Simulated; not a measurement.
# Ta4C2, BLYP: a self-consistent calculation at fixed positions

Program: an electronic-structure code (development build), plane waves with its own PAW datasets. The cell is disordered. It was generated, and needn't be a real material.

## Input

Lengths are in Å, energies in eV and positions fractional. Keys for the starting density, mixing and convergence are left out.

```yaml
crystal:
  lattice:
    - [4.157242, 0.217427, -0.146186]
    - [-0.225532, 4.757463, 0.510406]
    - [-0.141928, -0.62703, 4.73017]
  atoms:
    - { symbol: Ta, position: [0.23803, 0.813674, 0.984312] }
    - { symbol: Ta, position: [0.186012, 0.292836, 0.312184] }
    - { symbol: Ta, position: [0.758458, 0.736484, 0.376098] }
    - { symbol: Ta, position: [0.725688, 0.445459, 0.858899] }
    - { symbol: C, position: [0.271505, 0.707029, 0.531956] }
    - { symbol: C, position: [0.776161, 0.038588, 0.045303] }
kpoints:
  mp_grid: { grid: [4, 4, 4], shift: [0.0, 0.0, 0.5] }
magnetization:
  spin_polarized: false
scf:
  occupations: { method: fermi_dirac, width: 0.0402 }
  lower_state_search: "off"
hamiltonian:
  pseudopotentials: { kind: paw }
  xc: blyp
basis:
  ecutwfc: 420
```

## Result

- Free energy: -40324.8033 eV per cell, -6720.8006 eV per atom (its zero depends on the PAW datasets)
- Energy extrapolated to zero smearing: -40324.7890 eV per cell
- Valence electrons: 60
- k-points at the start of the run: 32
- Spin: not polarised

Electrons near each atom are the smooth valence density's integral over a sphere (radii in Å: Ta 1.40, C 1.06). The spheres may overlap, only waves up to 11 Å⁻¹ are summed, and the values aren't ionic charges.

| Atom | Electrons |
|---|---|
| Ta 1 | 11.48 |
| Ta 2 | 11.22 |
| Ta 3 | 11.60 |
| Ta 4 | 11.35 |
| C 5 | 3.85 |
| C 6 | 3.83 |

Long-wave Fourier components of the smooth valence density, as its integral over the cell times exp(-iG·r), in electrons:

| h k l | d, Å | Re | Im |
|---|---|---|---|
| 0 1 0 | 4.789 | -6.59 | 8.41 |
| 0 0 1 | 4.760 | 5.21 | -7.64 |
| 1 0 0 | 4.155 | 3.41 | 0.70 |
| 0 1 -1 | 3.416 | 3.65 | 3.24 |
| 0 1 1 | 3.337 | 1.98 | -4.06 |
| 1 0 -1 | 3.247 | 3.78 | 3.53 |
| 1 -1 0 | 3.139 | 2.15 | -3.09 |
| 1 1 0 | 3.137 | -0.45 | -6.82 |
| 1 0 1 | 3.025 | -4.85 | -3.86 |
| 1 1 -1 | 2.707 | 8.50 | -15.3 |
| 1 -1 -1 | 2.668 | -17.2 | 4.06 |
| 1 -1 1 | 2.575 | -1.76 | -14.6 |
| 1 1 1 | 2.540 | 14.5 | 8.45 |
| 0 2 0 | 2.394 | -8.30 | 6.29 |

This state isn't known to be the ground state.
